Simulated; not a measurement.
# Cd, a composed functional: a self-consistent calculation at fixed positions

Program: an electronic-structure code (development build), plane waves with its own PAW datasets. The system is an isolated atom, molecule or cluster in a periodic box.

## Input

Lengths are in Å, energies in eV and positions fractional. Keys for the starting density, mixing and convergence are left out.

```yaml
crystal:
  lattice:
    - [10.183002, 0.0, 0.0]
    - [0.0, 9.960268, 0.0]
    - [0.0, 0.0, 10.465223]
  atoms:
    - { symbol: Cd, position: [0.611122, 0.104755, 0.651405] }
kpoints:
  mp_grid: { grid: [1, 1, 1], shift: [0.0, 0.0, 0.0] }
magnetization:
  spin_polarized: false
scf:
  occupations: { method: fermi_dirac }
  lower_state_search: "off"
hamiltonian:
  pseudopotentials: { kind: paw }
  xc: { exchange: r2scan, correlation: pbe }
basis:
  ecutwfc: 500
```

## Result

- Free energy: -8266.4388 eV per cell, -8266.4388 eV per atom (its zero depends on the PAW datasets)
- Energy extrapolated to zero smearing: -8266.4388 eV per cell
- Valence electrons: 20
- k-points at the start of the run: 1
- Spin: not polarised

Electrons near each atom are the smooth valence density's integral over a sphere (radii in Å: Cd 1.40). The spheres may overlap, only waves up to 11 Å⁻¹ are summed, and the values aren't ionic charges.

| Atom | Electrons |
|---|---|
| Cd 1 | 18.60 |

Long-wave Fourier components of the smooth valence density, as its integral over the cell times exp(-iG·r), in electrons:

| h k l | d, Å | Re | Im |
|---|---|---|---|
| 0 0 1 | 10.465 | -11.2 | 15.7 |
| 1 0 0 | 10.183 | -14.7 | 12.3 |
| 0 1 0 | 9.960 | 15.2 | -11.7 |
| 1 0 1 | 7.298 | -1.45 | -18.4 |
| 1 0 -1 | 7.298 | 17.9 | 4.63 |
| 0 1 1 | 7.215 | 0.71 | 18.5 |
| 0 1 -1 | 7.215 | -17.7 | -5.33 |
| 1 1 0 | 7.120 | -3.92 | 18.0 |
| 1 -1 0 | 7.120 | -18.4 | 0.74 |
| 1 1 1 | 5.887 | -12.0 | -13.2 |
| 1 1 -1 | 5.887 | 16.3 | -7.01 |
| 1 -1 1 | 5.887 | 9.74 | -14.9 |
| 1 -1 -1 | 5.887 | 10.9 | 14.1 |
| 0 0 2 | 5.233 | -5.63 | -16.3 |

This state isn't known to be the ground state.
